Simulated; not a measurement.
# In2Mo2PrF, r2SCAN: a self-consistent calculation at fixed positions

Program: an electronic-structure code (development build), plane waves with its own PAW datasets. The cell is a known structure type with other elements put in, then strained and with its atoms displaced. It was generated, and needn't be a real material.

## Input

Lengths are in Å, energies in eV and positions fractional. Keys for the starting density, mixing and convergence are left out.

```yaml
crystal:
  lattice:
    - [4.597781, -0.014969, 0.005607]
    - [-0.014969, 4.587729, -0.00367]
    - [0.007198, -0.004712, 5.882287]
  atoms:
    - { symbol: In, position: [0.546898, 0.481959, 0.267719] }
    - { symbol: In, position: [0.504499, 0.509718, 0.734825] }
    - { symbol: Mo, position: [0.991734, 0.475708, 0.983191] }
    - { symbol: Mo, position: [0.508547, 0.974228, 0.003417] }
    - { symbol: Pr, position: [0.006917, 0.001312, 0.514989] }
    - { symbol: F, position: [0.991396, 0.98934, 0.997219] }
kpoints:
  mp_grid: { grid: [4, 4, 3], shift: [0.0, 0.0, 0.0] }
magnetization:
  spin_polarized: false
scf:
  occupations: { method: tetrahedron }
  lower_state_search: standard
hamiltonian:
  pseudopotentials: { kind: paw }
  xc: r2scan
basis:
  ecutwfc: 500
```

## Result

- Free energy: -28913.4426 eV per cell, -4818.9071 eV per atom (its zero depends on the PAW datasets)
- Valence electrons: 74
- k-points at the start of the run: 26
- Spin: not polarised

Electrons near each atom are the smooth valence density's integral over a sphere (radii in Å: In 1.40, Mo 1.40, Pr 1.40, F 0.96). The spheres may overlap, only waves up to 11 Å⁻¹ are summed, and the values aren't ionic charges.

| Atom | Electrons |
|---|---|
| In 1 | 11.76 |
| In 2 | 11.81 |
| Mo 3 | 12.52 |
| Mo 4 | 12.50 |
| Pr 5 | 10.29 |
| F 6 | 6.75 |

Long-wave Fourier components of the smooth valence density, as its integral over the cell times exp(-iG·r), in electrons:

| h k l | d, Å | Re | Im |
|---|---|---|---|
| 0 0 1 | 5.882 | 17.7 | 2.09 |
| 1 0 0 | 4.598 | -5.00 | 4.32 |
| 0 1 0 | 4.588 | -5.37 | -0.11 |
| 1 0 1 | 3.627 | 2.72 | 2.86 |
| 0 1 -1 | 3.620 | 1.89 | 1.06 |
| 1 0 -1 | 3.618 | -1.83 | -0.27 |
| 0 1 1 | 3.615 | -0.79 | 0.16 |
| 1 -1 0 | 3.258 | 10.6 | -0.57 |
| 1 1 0 | 3.237 | 11.1 | -4.48 |
| 0 0 2 | 2.941 | 10.5 | 0.62 |
| 1 -1 1 | 2.854 | -18.8 | 3.27 |
| 1 -1 -1 | 2.847 | -12.5 | 2.14 |
| 1 1 1 | 2.837 | -16.1 | -1.11 |
| 1 1 -1 | 2.835 | -15.1 | -1.26 |

This state isn't known to be the ground state.
